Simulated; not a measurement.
# P4Si2Mg2, PBEsol: a self-consistent calculation at fixed positions

Program: an electronic-structure code (development build), plane waves with its own PAW datasets. The cell is strained, with displaced atoms. It was generated, and needn't be a real material.

## Input

Lengths are in Å, energies in eV and positions fractional. Keys for the starting density, mixing and convergence are left out.

```yaml
crystal:
  lattice:
    - [0.033071, 5.81121, 0.004866]
    - [5.795582, 0.033071, -0.002629]
    - [2.916643, 2.917852, -5.13337]
  atoms:
    - { symbol: P, position: [0.698243, 0.12697, 0.245733] }
    - { symbol: P, position: [0.852598, 0.932556, 0.778561] }
    - { symbol: P, position: [0.080197, 0.551417, 0.286913] }
    - { symbol: P, position: [0.401108, 0.329501, 0.756065] }
    - { symbol: Si, position: [0.015711, 0.957628, 0.003345] }
    - { symbol: Si, position: [0.732728, 0.248111, 0.523013] }
    - { symbol: Mg, position: [0.217478, 0.770313, 0.494566] }
    - { symbol: Mg, position: [0.503552, 0.512638, 0.010623] }
kpoints:
  mp_grid: { grid: [4, 4, 4], shift: [0.0, 0.5, 0.0] }
magnetization:
  spin_polarized: false
scf:
  occupations: { method: fermi_dirac, width: 0.0819 }
  lower_state_search: "off"
hamiltonian:
  pseudopotentials: { kind: paw }
  xc: pbesol
basis:
  ecutwfc: 420
```

## Result

- Free energy: -8029.1416 eV per cell, -1003.6427 eV per atom (its zero depends on the PAW datasets)
- Energy extrapolated to zero smearing: -8029.1416 eV per cell
- Valence electrons: 48
- k-points at the start of the run: 32
- Spin: not polarised

Electrons near each atom are the smooth valence density's integral over a sphere (radii in Å: P 1.39, Si 1.40, Mg 1.40). The spheres may overlap, only waves up to 11 Å⁻¹ are summed, and the values aren't ionic charges.

| Atom | Electrons |
|---|---|
| P 1 | 4.53 |
| P 2 | 4.83 |
| P 3 | 4.76 |
| P 4 | 4.68 |
| Si 5 | 3.45 |
| Si 6 | 4.04 |
| Mg 7 | 8.84 |
| Mg 8 | 9.05 |

Long-wave Fourier components of the smooth valence density, as its integral over the cell times exp(-iG·r), in electrons:

| h k l | d, Å | Re | Im |
|---|---|---|---|
| 0 0 1 | 5.135 | 0.05 | -0.52 |
| 1 0 0 | 5.061 | -3.40 | -3.44 |
| 1 0 1 | 5.054 | -7.60 | 4.50 |
| 0 1 1 | 5.049 | -4.90 | -2.09 |
| 0 1 0 | 5.045 | -4.38 | 4.15 |
| 1 1 1 | 4.127 | -0.54 | -0.79 |
| 1 -1 0 | 4.080 | -0.03 | -1.06 |
| 1 1 0 | 3.217 | 16.6 | 7.82 |
| 1 1 2 | 3.216 | 15.3 | -8.59 |
| 1 -1 -1 | 3.197 | 16.0 | -4.59 |
| 1 -1 1 | 3.192 | 18.4 | 9.64 |
| 1 0 -1 | 2.951 | -7.71 | 7.39 |
| 0 1 2 | 2.949 | -6.73 | 9.13 |
| 1 0 2 | 2.947 | -4.42 | -5.06 |

This state isn't known to be the ground state.
